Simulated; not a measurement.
# Cs2MnSnSeTe3, BLYP: a self-consistent calculation at fixed positions

Program: an electronic-structure code (development build), plane waves with its own PAW datasets. The cell is a crystal's, with a point defect. It was generated, and needn't be a real material.

## Input

Lengths are in Å, energies in eV and positions fractional. Keys for the starting density, mixing and convergence are left out.

```yaml
crystal:
  lattice:
    - [-4.67745, 4.626494, 3.884881]
    - [4.504637, -4.537582, 3.573722]
    - [4.411768, 4.2719, -3.779175]
  atoms:
    - { symbol: Cs, position: [0.511976, 0.014508, 0.51116] }
    - { symbol: Cs, position: [0.005423, 0.504682, 0.50967] }
    - { symbol: Mn, position: [0.500455, 0.507912, 0.00798] }
    - { symbol: Sn, position: [0.986331, 0.992009, 0.992439] }
    - { symbol: Se, position: [0.424444, 0.425938, 0.357067] }
    - { symbol: Te, position: [0.581023, 0.935594, 0.010966] }
    - { symbol: Te, position: [0.064914, 0.069219, 0.630695] }
    - { symbol: Te, position: [0.932047, 0.581279, 0.004497] }
kpoints:
  mp_grid: { grid: [3, 3, 3], shift: [0.0, 0.0, 0.0] }
magnetization:
  spin_polarized: false
scf:
  occupations: { method: cold, width: 0.0979 }
  lower_state_search: "off"
hamiltonian:
  pseudopotentials: { kind: paw }
  xc: blyp
basis:
  ecutwfc: 420
```

## Result

- Free energy: -47798.8041 eV per cell, -5974.8505 eV per atom (its zero depends on the PAW datasets)
- Energy extrapolated to zero smearing: -47798.8064 eV per cell
- Valence electrons: 111
- k-points at the start of the run: 14
- Spin: not polarised

Electrons near each atom are the smooth valence density's integral over a sphere (radii in Å: Cs 1.40, Mn 1.40, Sn 1.40, Se 1.40, Te 1.40). The spheres may overlap, only waves up to 11 Å⁻¹ are summed, and the values aren't ionic charges.

| Atom | Electrons |
|---|---|
| Cs 1 | 6.71 |
| Cs 2 | 6.71 |
| Mn 3 | 13.84 |
| Sn 4 | 12.10 |
| Se 5 | 14.83 |
| Te 6 | 14.11 |
| Te 7 | 14.08 |
| Te 8 | 14.12 |

Long-wave Fourier components of the smooth valence density, as its integral over the cell times exp(-iG·r), in electrons:

| h k l | d, Å | Re | Im |
|---|---|---|---|
| 1 -1 0 | 6.481 | 23.8 | 1.31 |
| 0 0 1 | 6.110 | 21.3 | -1.77 |
| 1 0 -1 | 5.844 | -1.18 | 0.06 |
| 1 0 0 | 5.771 | -1.44 | 1.61 |
| 0 1 -1 | 5.649 | -1.26 | 1.75 |
| 0 1 0 | 5.590 | -1.61 | 0.69 |
| 1 -1 -1 | 4.449 | 1.68 | 1.99 |
| 1 -1 1 | 4.442 | 2.19 | -0.96 |
| 1 1 -1 | 3.726 | -16.2 | 1.12 |
| 2 -1 -1 | 3.655 | -0.35 | -31.6 |
| 2 -1 0 | 3.635 | -3.43 | -30.8 |
| 1 -2 1 | 3.513 | -1.60 | 30.1 |
| 1 -2 0 | 3.501 | -4.62 | 29.4 |
| 1 0 -2 | 3.490 | -2.00 | 29.4 |

This state isn't known to be the ground state.
